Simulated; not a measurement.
# As2CaZn2, HSE06: a self-consistent calculation at fixed positions

Program: an electronic-structure code (development build), plane waves with its own PAW datasets. The cell is strained, with displaced atoms. It was generated, and needn't be a real material.

## Input

Lengths are in Å, energies in eV and positions fractional. Keys for the starting density, mixing and convergence are left out.

```yaml
crystal:
  lattice:
    - [4.021037, -0.081207, 0.006361]
    - [-2.080846, 3.649932, -0.022785]
    - [0.010713, -0.038127, 6.920028]
  atoms:
    - { symbol: As, position: [0.333931, 0.680278, 0.25309] }
    - { symbol: As, position: [0.670279, 0.340576, 0.733878] }
    - { symbol: Ca, position: [0.996687, 0.004056, 0.000283] }
    - { symbol: Zn, position: [0.34111, 0.664583, 0.621342] }
    - { symbol: Zn, position: [0.658295, 0.339672, 0.363451] }
kpoints:
  mp_grid: { grid: [3, 3, 2], shift: [0, 0, 0] }
magnetization:
  spin_polarized: false
scf:
  occupations: { method: methfessel_paxton, width: 0.0101 }
hamiltonian:
  pseudopotentials: { kind: paw }
  xc: hse06
basis:
  ecutwfc: 420
```

## Result

The hybrid ran on the mesh above. Its free energy and density were then corrected to a 5×5×3 mesh, by adding the change that a PBE run showed between the two meshes.

- Free energy: -18173.8366 eV per cell, -3634.7673 eV per atom (its zero depends on the PAW datasets)
- Valence electrons: 64
- k-points at the start of the run: 10
- Spin: not polarised

Electrons near each atom are the smooth valence density's integral over a sphere (radii in Å: As 1.40, Ca 1.40, Zn 1.40). The spheres may overlap, only waves up to 11 Å⁻¹ are summed, and the values aren't ionic charges.

| Atom | Electrons |
|---|---|
| As 1 | 14.36 |
| As 2 | 14.33 |
| Ca 3 | 8.44 |
| Zn 4 | 11.34 |
| Zn 5 | 11.34 |

Long-wave Fourier components of the smooth valence density, as its integral over the cell times exp(-iG·r), in electrons:

| h k l | d, Å | Re | Im |
|---|---|---|---|
| 0 0 1 | 6.920 | -8.24 | -0.80 |
| 0 1 0 | 3.607 | -14.1 | 0.69 |
| 1 -1 0 | 3.571 | -13.4 | -0.44 |
| 0 0 2 | 3.460 | -16.5 | -1.92 |
| 1 0 0 | 3.453 | -14.5 | 0.25 |
| 0 1 -1 | 3.213 | 5.14 | 0.72 |
| 0 1 1 | 3.184 | 20.4 | -0.78 |
| 1 -1 1 | 3.184 | 18.1 | 1.60 |
| 1 -1 -1 | 3.163 | 5.14 | -0.45 |
| 1 0 -1 | 3.093 | 20.2 | -0.69 |
| 1 0 1 | 3.086 | 5.22 | 0.47 |
| 0 1 -2 | 2.510 | 2.49 | -0.26 |
| 1 -1 2 | 2.495 | 25.9 | 2.72 |
| 0 1 2 | 2.483 | 24.4 | 1.05 |

This state isn't known to be the ground state.
